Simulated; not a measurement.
# F6MnCs2Na, PBE: a self-consistent calculation at fixed positions

Program: an electronic-structure code (development build), plane waves with its own PAW datasets. The cell is a known structure type with other elements put in, then strained and with its atoms displaced. It was generated, and needn't be a real material.

## Input

Lengths are in Å, energies in eV and positions fractional. Keys for the starting density, mixing and convergence are left out.

```yaml
crystal:
  lattice:
    - [-0.063937, 6.073467, -0.017037]
    - [6.131284, -0.063937, 0.007341]
    - [3.0283, 3.017237, -4.425151]
  atoms:
    - { symbol: F, position: [0.248488, 0.230214, 0.523949] }
    - { symbol: F, position: [0.768147, 0.747936, 0.475495] }
    - { symbol: Mn, position: [0.999442, 0.995072, 0.992134] }
    - { symbol: Cs, position: [0.767118, 0.263743, 0.484295] }
    - { symbol: Cs, position: [0.262552, 0.764763, 0.494977] }
    - { symbol: F, position: [0.22123, 0.213966, 0.999043] }
    - { symbol: F, position: [0.197305, 0.796435, 0.011349] }
    - { symbol: F, position: [0.789908, 0.790585, 0.997883] }
    - { symbol: F, position: [0.767962, 0.217822, 0.014567] }
    - { symbol: Na, position: [0.507312, 0.49243, 0.997502] }
kpoints:
  mp_grid: { grid: [4, 4, 4], shift: [0.5, 0.5, 0.5] }
magnetization:
  spin_polarized: false
scf:
  occupations: { method: gaussian, width: 0.107 }
  lower_state_search: "off"
hamiltonian:
  pseudopotentials: { kind: paw }
  xc: pbe
basis:
  ecutwfc: 420
```

## Result

- Free energy: -21584.8052 eV per cell, -2158.4805 eV per atom (its zero depends on the PAW datasets)
- Energy extrapolated to zero smearing: -21584.7293 eV per cell
- Valence electrons: 84
- k-points at the start of the run: 32
- Spin: not polarised

Electrons near each atom are the smooth valence density's integral over a sphere (radii in Å: F 0.96, Mn 1.40, Cs 1.40, Na 1.40). The spheres may overlap, only waves up to 11 Å⁻¹ are summed, and the values aren't ionic charges.

| Atom | Electrons |
|---|---|
| F 1 | 6.68 |
| F 2 | 6.68 |
| Mn 3 | 15.84 |
| Cs 4 | 6.72 |
| Cs 5 | 6.72 |
| F 6 | 6.71 |
| F 7 | 6.77 |
| F 8 | 6.77 |
| F 9 | 6.70 |
| Na 10 | 8.28 |

Long-wave Fourier components of the smooth valence density, as its integral over the cell times exp(-iG·r), in electrons:

| h k l | d, Å | Re | Im |
|---|---|---|---|
| 0 1 0 | 5.043 | 12.0 | -0.22 |
| 0 1 1 | 5.032 | 11.8 | 0.10 |
| 1 0 1 | 5.019 | 12.0 | 0.85 |
| 1 0 0 | 4.992 | 11.5 | 0.58 |
| 0 0 1 | 4.420 | 21.9 | -0.89 |
| 1 -1 0 | 4.360 | 23.3 | -4.53 |
| 1 1 1 | 4.270 | 23.3 | 2.78 |
| 1 -1 1 | 3.113 | 13.8 | 0.56 |
| 1 -1 -1 | 3.095 | 13.8 | -3.32 |
| 1 1 2 | 3.075 | 13.3 | 0.27 |
| 1 1 0 | 3.067 | 13.2 | 0.26 |
| 0 2 1 | 3.065 | 14.6 | 4.62 |
| 2 0 1 | 3.036 | 14.2 | -2.58 |
| 0 1 -1 | 2.658 | 6.30 | -0.54 |

This state isn't known to be the ground state.
